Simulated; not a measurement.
# Mo2Cl10, revPBE: a self-consistent calculation at fixed positions

Program: an electronic-structure code (development build), plane waves with its own PAW datasets. The cell is disordered. It was generated, and needn't be a real material.

## Input

Lengths are in Å, energies in eV and positions fractional. Keys for the starting density, mixing and convergence are left out.

```yaml
crystal:
  lattice:
    - [5.799141, 1.692461, -4.227778]
    - [0.970605, 7.253861, -0.135743]
    - [1.349088, -0.8392, 6.956848]
  atoms:
    - { symbol: Mo, position: [0.147205, 0.837818, 0.236815] }
    - { symbol: Mo, position: [0.892749, 0.282613, 0.919281] }
    - { symbol: Cl, position: [0.626165, 0.064798, 0.02521] }
    - { symbol: Cl, position: [0.09268, 0.418153, 0.659768] }
    - { symbol: Cl, position: [0.613322, 0.682624, 0.047225] }
    - { symbol: Cl, position: [0.86555, 0.14994, 0.448699] }
    - { symbol: Cl, position: [0.64148, 0.556546, 0.423803] }
    - { symbol: Cl, position: [0.167365, 0.87573, 0.79239] }
    - { symbol: Cl, position: [0.332979, 0.197193, 0.435302] }
    - { symbol: Cl, position: [0.79296, 0.773367, 0.784103] }
    - { symbol: Cl, position: [0.405097, 0.544054, 0.644516] }
    - { symbol: Cl, position: [0.330461, 0.396341, 0.107158] }
kpoints:
  mp_grid: { grid: [3, 3, 3], shift: [0.0, 0.5, 0.5] }
magnetization:
  spin_polarized: false
scf:
  occupations: { method: fermi_dirac, width: 0.0876 }
  lower_state_search: "off"
hamiltonian:
  pseudopotentials: { kind: paw }
  xc: revpbe
basis:
  ecutwfc: 420
```

## Result

- Free energy: -20730.7699 eV per cell, -1727.5642 eV per atom (its zero depends on the PAW datasets)
- Energy extrapolated to zero smearing: -20730.4509 eV per cell
- Valence electrons: 98
- k-points at the start of the run: 14
- Spin: not polarised

Electrons near each atom are the smooth valence density's integral over a sphere (radii in Å: Mo 1.40, Cl 1.28). The spheres may overlap, only waves up to 11 Å⁻¹ are summed, and the values aren't ionic charges.

| Atom | Electrons |
|---|---|
| Mo 1 | 11.77 |
| Mo 2 | 11.77 |
| Cl 3 | 5.98 |
| Cl 4 | 5.96 |
| Cl 5 | 5.99 |
| Cl 6 | 5.99 |
| Cl 7 | 5.96 |
| Cl 8 | 5.99 |
| Cl 9 | 5.98 |
| Cl 10 | 5.98 |
| Cl 11 | 6.01 |
| Cl 12 | 5.98 |

Long-wave Fourier components of the smooth valence density, as the integral over the cell of the density times exp(-iG·r), in electrons:

| h k l | d, Å | Re | Im |
|---|---|---|---|
| 0 1 0 | 6.870 | -3.90 | -1.69 |
| 0 0 1 | 6.410 | 7.05 | 1.99 |
| 1 0 0 | 6.261 | 6.40 | -1.27 |
| 1 0 -1 | 5.922 | 9.47 | 1.86 |
| 1 1 0 | 5.645 | 13.6 | -5.36 |
| 1 1 -1 | 5.231 | -4.34 | 6.79 |
| 0 1 1 | 4.802 | 7.30 | -5.36 |
| 0 1 -1 | 4.579 | 1.81 | 8.23 |
| 1 -1 0 | 4.016 | 4.14 | 4.23 |
| 1 -1 -1 | 3.988 | 3.08 | 7.03 |
| 1 0 1 | 3.748 | -4.75 | 12.8 |
| 1 1 1 | 3.654 | 2.98 | -7.67 |
| 2 1 -1 | 3.617 | 2.03 | -1.59 |
| 1 2 0 | 3.544 | 5.41 | 12.2 |

This state isn't known to be the ground state.
